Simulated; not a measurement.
# Sc4Sn4Mg2, LDA: a self-consistent calculation at fixed positions

Program: an electronic-structure code (development build), plane waves with its own PAW datasets. The cell is a known structure type with other elements put in, then strained and with its atoms displaced. It was generated, and needn't be a real material.

## Input

Lengths are in Å, energies in eV and positions fractional. Keys for the starting density, mixing and convergence are left out.

```yaml
crystal:
  lattice:
    - [7.508012, 0.040959, 0.030026]
    - [0.040959, 7.473504, -0.036734]
    - [0.01643, -0.0201, 4.072079]
  atoms:
    - { symbol: Sc, position: [0.16473, 0.67774, 0.502313] }
    - { symbol: Sc, position: [0.323824, 0.176692, 0.499208] }
    - { symbol: Sc, position: [0.833551, 0.318713, 0.480015] }
    - { symbol: Sc, position: [0.667999, 0.827785, 0.498774] }
    - { symbol: Sn, position: [0.371581, 0.873114, 0.995708] }
    - { symbol: Sn, position: [0.130441, 0.381791, 0.994857] }
    - { symbol: Sn, position: [0.635152, 0.122358, 0.998414] }
    - { symbol: Sn, position: [0.875149, 0.632145, 0.999875] }
    - { symbol: Mg, position: [0.000324, 0.005604, 2.1e-05] }
    - { symbol: Mg, position: [0.502772, 0.50458, 0.98949] }
kpoints:
  mp_grid: { grid: [3, 3, 5], shift: [0.0, 0.5, 0.5] }
magnetization:
  spin_polarized: false
scf:
  occupations: { method: fermi_dirac }
  lower_state_search: "off"
hamiltonian:
  pseudopotentials: { kind: paw }
  xc: lda
basis:
  ecutwfc: 420
```

## Result

- Free energy: -35682.9740 eV per cell, -3568.2974 eV per atom (its zero depends on the PAW datasets)
- Energy extrapolated to zero smearing: -35682.8929 eV per cell
- Valence electrons: 120
- k-points at the start of the run: 23
- Spin: not polarised

Electrons near each atom are the smooth valence density's integral over a sphere (radii in Å: Sc 1.40, Sn 1.40, Mg 1.40). The spheres may overlap, only waves up to 11 Å⁻¹ are summed, and the values aren't ionic charges.

| Atom | Electrons |
|---|---|
| Sc 1 | 9.52 |
| Sc 2 | 9.49 |
| Sc 3 | 9.50 |
| Sc 4 | 9.52 |
| Sn 5 | 12.52 |
| Sn 6 | 12.56 |
| Sn 7 | 12.53 |
| Sn 8 | 12.54 |
| Mg 9 | 8.94 |
| Mg 10 | 8.90 |

Long-wave Fourier components of the smooth valence density, as its integral over the cell times exp(-iG·r), in electrons:

| h k l | d, Å | Re | Im |
|---|---|---|---|
| 1 0 0 | 7.508 | 1.19 | 0.01 |
| 0 1 0 | 7.473 | 0.64 | 0.76 |
| 1 1 0 | 5.326 | -12.5 | 0.65 |
| 1 -1 0 | 5.267 | -12.8 | 1.73 |
| 0 0 1 | 4.072 | 25.3 | 0.27 |
| 2 0 0 | 3.754 | -2.34 | -0.74 |
| 0 2 0 | 3.736 | -2.52 | -0.96 |
| 1 0 1 | 3.591 | 1.11 | -0.55 |
| 0 1 -1 | 3.591 | 0.48 | 1.03 |
| 1 0 -1 | 3.567 | -1.34 | 1.24 |
| 0 1 1 | 3.561 | -1.20 | 0.63 |
| 2 1 0 | 3.369 | -5.66 | 2.11 |
| 1 2 0 | 3.360 | 6.35 | -1.62 |
| 2 -1 0 | 3.340 | 3.08 | -1.16 |

This state isn't known to be the ground state.
